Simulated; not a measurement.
# Ni2B2O6, a composed functional: a self-consistent calculation at fixed positions

Program: an electronic-structure code (development build), plane waves with its own PAW datasets. The cell is a known structure type with other elements put in, at an estimated volume. It was generated, and needn't be a real material.

## Input

Lengths are in Å, energies in eV and positions fractional. Keys for the starting density, mixing and convergence are left out.

```yaml
crystal:
  lattice:
    - [4.29374546, 0.0, 0.0]
    - [-2.14687273, 3.71849789, 0.0]
    - [-2.14687273, 1.23949963, 4.40712483]
  atoms:
    - { symbol: Ni, position: [0.0, 0.0, 0.0] }
    - { symbol: Ni, position: [0.5, 0.5, 0.5] }
    - { symbol: B, position: [0.25, 0.75, 0.75] }
    - { symbol: B, position: [0.75, 0.25, 0.25] }
    - { symbol: O, position: [0.94096, 0.75, 0.75] }
    - { symbol: O, position: [0.25, 0.44096, 0.75] }
    - { symbol: O, position: [0.55904, 0.05904, 0.75] }
    - { symbol: O, position: [0.05904, 0.25, 0.25] }
    - { symbol: O, position: [0.75, 0.55904, 0.25] }
    - { symbol: O, position: [0.44096, 0.94096, 0.25] }
kpoints:
  mp_grid: { grid: [5, 5, 4], shift: [0.5, 0.5, 0.5] }
magnetization:
  spin_polarized: false
scf:
  occupations: { method: fermi_dirac, width: 0.0468 }
  lower_state_search: "off"
hamiltonian:
  pseudopotentials: { kind: paw }
  xc: { exchange: { slater: 0.22, b88: 0.78 }, correlation: pbesol }
basis:
  ecutwfc: 420
```

## Result

- Free energy: -15359.4457 eV per cell, -1535.9446 eV per atom (its zero depends on the PAW datasets)
- Energy extrapolated to zero smearing: -15359.4271 eV per cell
- Valence electrons: 78
- k-points at the start of the run: 30
- Spin: not polarised

Electrons near each atom are the smooth valence density's integral over a sphere (radii in Å: Ni 1.38, B 1.15, O 0.95). The spheres may overlap, only waves up to 11 Å⁻¹ are summed, and the values aren't ionic charges.

| Atom | Electrons |
|---|---|
| Ni 1 | 19.41 |
| Ni 2 | 19.41 |
| B 3 | 6.03 |
| B 4 | 6.03 |
| O 5 | 5.99 |
| O 6 | 5.99 |
| O 7 | 5.99 |
| O 8 | 5.99 |
| O 9 | 5.99 |
| O 10 | 5.99 |

Long-wave Fourier components of the smooth valence density, as its integral over the cell times exp(-iG·r), in electrons:

| h k l | d, Å | Re | Im |
|---|---|---|---|
| 1 0 -1 | 3.241 | 22.5 | 0.00 |
| 1 -1 0 | 3.241 | 22.5 | 0.00 |
| 0 1 1 | 3.241 | 22.5 | 0.00 |
| 0 1 -1 | 2.470 | 28.1 | 0.00 |
| 1 0 1 | 2.470 | 28.1 | 0.00 |
| 1 -1 -2 | 2.470 | 28.1 | 0.00 |
| 0 0 2 | 2.204 | 0.41 | 0.00 |
| 1 1 0 | 2.147 | 13.5 | 0.00 |
| 1 -2 -1 | 2.147 | 13.5 | 0.00 |
| 2 -1 -1 | 2.147 | 13.5 | 0.00 |
| 1 1 -1 | 1.930 | 14.8 | 0.00 |
| 1 -2 0 | 1.930 | -14.8 | 0.00 |
| 1 1 1 | 1.930 | -14.8 | 0.00 |
| 1 -2 -2 | 1.930 | 14.8 | 0.00 |

This state isn't known to be the ground state.
